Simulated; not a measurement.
# Br4Ti4Sn4, PBEsol with spin-orbit coupling: a self-consistent calculation at fixed positions

Program: an electronic-structure code (development build), plane waves with its own PAW datasets. The cell is a known structure type with other elements put in, at an estimated volume. It was generated, and needn't be a real material.

## Input

Lengths are in Å, energies in eV and positions fractional. Keys for the starting density, mixing and convergence are left out.

```yaml
crystal:
  lattice:
    - [-5.562355, 0.0, 0.0]
    - [2.781177, 0.0, 9.703113]
    - [2.781177, 4.988102, 0.0]
  atoms:
    - { symbol: Br, position: [0.54823, 0.09646, 0.25] }
    - { symbol: Br, position: [0.70177, 0.40354, 0.25] }
    - { symbol: Br, position: [0.45177, 0.90354, 0.75] }
    - { symbol: Br, position: [0.29823, 0.59646, 0.75] }
    - { symbol: Ti, position: [0.99921, 0.99842, 0.25] }
    - { symbol: Ti, position: [0.25079, 0.50158, 0.25] }
    - { symbol: Ti, position: [0.00079, 0.00158, 0.75] }
    - { symbol: Ti, position: [0.74921, 0.49842, 0.75] }
    - { symbol: Sn, position: [0.2952, 0.25, 0.5904] }
    - { symbol: Sn, position: [0.9548, 0.25, 0.9096] }
    - { symbol: Sn, position: [0.7048, 0.75, 0.4096] }
    - { symbol: Sn, position: [0.0452, 0.75, 0.0904] }
kpoints:
  mp_grid: { grid: [4, 2, 4], shift: [0.0, 0.0, 0.0] }
magnetization:
  noncollinear: true
  spin_orbit: true
scf:
  occupations: { method: fermi_dirac }
hamiltonian:
  pseudopotentials: { kind: paw_fr }
  xc: pbesol
basis:
  ecutwfc: 420
```

## Result

- Free energy: -44654.8597 eV per cell, -3721.2383 eV per atom (its zero depends on the PAW datasets)
- Energy extrapolated to zero smearing: -44654.6963 eV per cell
- Valence electrons: 132
- k-points at the start of the run: 32 (the crystal's symmetry wasn't imposed)
- Spin: spinor wavefunctions, with every site's spin moment under 0.01 μB

Electrons near each atom are the smooth valence density's integral over a sphere (radii in Å: Br 1.40, Ti 1.40, Sn 1.40). The spheres may overlap, only waves up to 11 Å⁻¹ are summed, and the values aren't ionic charges.

| Atom | Electrons |
|---|---|
| Br 1 | 6.05 |
| Br 2 | 6.05 |
| Br 3 | 6.05 |
| Br 4 | 6.05 |
| Ti 5 | 10.72 |
| Ti 6 | 10.72 |
| Ti 7 | 10.72 |
| Ti 8 | 10.72 |
| Sn 9 | 12.28 |
| Sn 10 | 12.28 |
| Sn 11 | 12.28 |
| Sn 12 | 12.28 |

Long-wave Fourier components of the smooth valence density, as its integral over the cell times exp(-iG·r), in electrons:

| h k l | d, Å | Re | Im |
|---|---|---|---|
| 0 2 0 | 4.852 | 1.07 | 0.00 |
| 1 0 0 | 4.713 | 21.6 | 0.00 |
| 1 -1 0 | 4.713 | 21.6 | 0.00 |
| 1 0 -1 | 4.713 | 21.6 | 0.00 |
| 1 -1 -1 | 4.713 | -21.6 | 0.00 |
| 0 1 1 | 4.436 | 12.7 | 0.00 |
| 0 1 -1 | 4.436 | -12.7 | 0.00 |
| 1 1 0 | 3.885 | 5.59 | 0.00 |
| 1 -2 0 | 3.885 | 5.59 | 0.00 |
| 1 1 -1 | 3.885 | -5.59 | 0.00 |
| 1 -2 -1 | 3.885 | 5.59 | 0.00 |
| 1 2 0 | 3.032 | -2.94 | 0.00 |
| 1 2 -1 | 3.032 | -2.94 | 0.00 |
| 1 -3 0 | 3.032 | -2.94 | 0.00 |

This state isn't known to be the ground state.
